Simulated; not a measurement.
# HfPt3, a composed functional: a self-consistent calculation at fixed positions

Program: an electronic-structure code (development build), plane waves with its own PAW datasets. The cell is a known structure type with other elements put in, at an estimated volume. It was generated, and needn't be a real material.

## Input

Lengths are in Å, energies in eV and positions fractional. Keys for the starting density, mixing and convergence are left out.

```yaml
crystal:
  lattice:
    - [4.045598, 0.0, 0.0]
    - [0.0, 4.045598, 0.0]
    - [0.0, 0.0, 4.045598]
  atoms:
    - { symbol: Hf, position: [0.0, 0.0, 0.0] }
    - { symbol: Pt, position: [0.0, 0.5, 0.5] }
    - { symbol: Pt, position: [0.5, 0.0, 0.5] }
    - { symbol: Pt, position: [0.5, 0.5, 0.0] }
kpoints:
  mp_grid: { grid: [5, 5, 5], shift: [0.0, 0.0, 0.0] }
magnetization:
  spin_polarized: false
scf:
  occupations: { method: fermi_dirac, width: 0.0453 }
  lower_state_search: "off"
hamiltonian:
  pseudopotentials: { kind: paw }
  xc: { exchange: { pbe: 0.25, rpbe: 0.75 }, correlation: lyp }
basis:
  ecutwfc: 420
```

## Result

- Free energy: -53280.0513 eV per cell, -13320.0128 eV per atom (its zero depends on the PAW datasets)
- Energy extrapolated to zero smearing: -53280.0499 eV per cell
- Valence electrons: 80
- k-points at the start of the run: 10
- Spin: not polarised

Electrons near each atom are the smooth valence density's integral over a sphere (radii in Å: Hf 1.40, Pt 1.40). The spheres may overlap, only waves up to 11 Å⁻¹ are summed, and the values aren't ionic charges.

| Atom | Electrons |
|---|---|
| Hf 1 | 24.01 |
| Pt 2 | 17.11 |
| Pt 3 | 17.11 |
| Pt 4 | 17.11 |

Long-wave Fourier components of the smooth valence density, as its integral over the cell times exp(-iG·r), in electrons:

| h k l | d, Å | Re | Im |
|---|---|---|---|
| 0 0 1 | 4.046 | 6.84 | 0.00 |
| 0 1 0 | 4.046 | 6.84 | 0.00 |
| 1 0 0 | 4.046 | 6.84 | 0.00 |
| 0 1 1 | 2.861 | 6.39 | 0.00 |
| 0 1 -1 | 2.861 | 6.39 | 0.00 |
| 1 0 1 | 2.861 | 6.39 | 0.00 |
| 1 0 -1 | 2.861 | 6.39 | 0.00 |
| 1 1 0 | 2.861 | 6.39 | 0.00 |
| 1 -1 0 | 2.861 | 6.39 | 0.00 |
| 1 1 1 | 2.336 | 38.6 | 0.00 |
| 1 1 -1 | 2.336 | 38.6 | 0.00 |
| 1 -1 1 | 2.336 | 38.6 | 0.00 |
| 1 -1 -1 | 2.336 | 38.6 | 0.00 |
| 0 0 2 | 2.023 | 31.7 | 0.00 |

This state isn't known to be the ground state.
